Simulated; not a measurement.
# Sn4Zr2, PBE: a self-consistent calculation at fixed positions

Program: an electronic-structure code (development build), plane waves with its own PAW datasets. The cell is a known structure type with other elements put in, then strained and with its atoms displaced. It was generated, and needn't be a real material.

## Input

Lengths are in Å, energies in eV and positions fractional. Keys for the starting density, mixing and convergence are left out.

```yaml
crystal:
  lattice:
    - [-0.076706, 4.12304, 4.102486]
    - [4.192587, -0.009987, 4.035767]
    - [4.1765, 4.040234, 0.0061]
  atoms:
    - { symbol: Sn, position: [0.610215, 0.624713, 0.681987] }
    - { symbol: Sn, position: [0.151065, 0.564618, 0.657542] }
    - { symbol: Sn, position: [0.549871, 0.654156, 0.132203] }
    - { symbol: Sn, position: [0.666599, 0.079539, 0.68704] }
    - { symbol: Zr, position: [0.025781, 0.046842, 0.029228] }
    - { symbol: Zr, position: [0.253421, 0.247465, 0.225383] }
kpoints:
  mp_grid: { grid: [4, 4, 4], shift: [0.5, 0.0, 0.5] }
magnetization:
  spin_polarized: false
scf:
  occupations: { method: fermi_dirac }
  lower_state_search: "off"
hamiltonian:
  pseudopotentials: { kind: paw }
  xc: pbe
basis:
  ecutwfc: 420
```

## Result

- Free energy: -32461.5948 eV per cell, -5410.2658 eV per atom (its zero depends on the PAW datasets)
- Energy extrapolated to zero smearing: -32461.5006 eV per cell
- Valence electrons: 80
- k-points at the start of the run: 32
- Spin: not polarised

Electrons near each atom are the smooth valence density's integral over a sphere (radii in Å: Sn 1.40, Zr 1.40). The spheres may overlap, only waves up to 11 Å⁻¹ are summed, and the values aren't ionic charges.

| Atom | Electrons |
|---|---|
| Sn 1 | 12.48 |
| Sn 2 | 12.46 |
| Sn 3 | 12.60 |
| Sn 4 | 12.47 |
| Zr 5 | 10.00 |
| Zr 6 | 9.94 |

Long-wave Fourier components of the smooth valence density, as its integral over the cell times exp(-iG·r), in electrons:

| h k l | d, Å | Re | Im |
|---|---|---|---|
| 1 0 0 | 4.848 | -9.55 | 0.74 |
| 0 1 0 | 4.744 | -5.90 | 4.50 |
| 1 1 1 | 4.732 | -8.16 | -12.8 |
| 0 0 1 | 4.720 | 2.63 | 10.9 |
| 0 1 1 | 4.222 | 0.83 | -4.67 |
| 1 0 1 | 4.085 | -9.72 | -2.95 |
| 1 1 0 | 4.065 | 0.60 | -3.29 |
| 1 -1 0 | 2.969 | 12.3 | 14.6 |
| 1 0 -1 | 2.950 | 11.7 | -0.79 |
| 1 2 1 | 2.908 | 8.41 | 2.59 |
| 2 1 1 | 2.907 | 6.08 | -0.26 |
| 1 1 2 | 2.904 | 8.39 | -6.30 |
| 0 1 -1 | 2.857 | 11.0 | 1.80 |
| 1 -1 -1 | 2.560 | 15.8 | 13.7 |

This state isn't known to be the ground state.
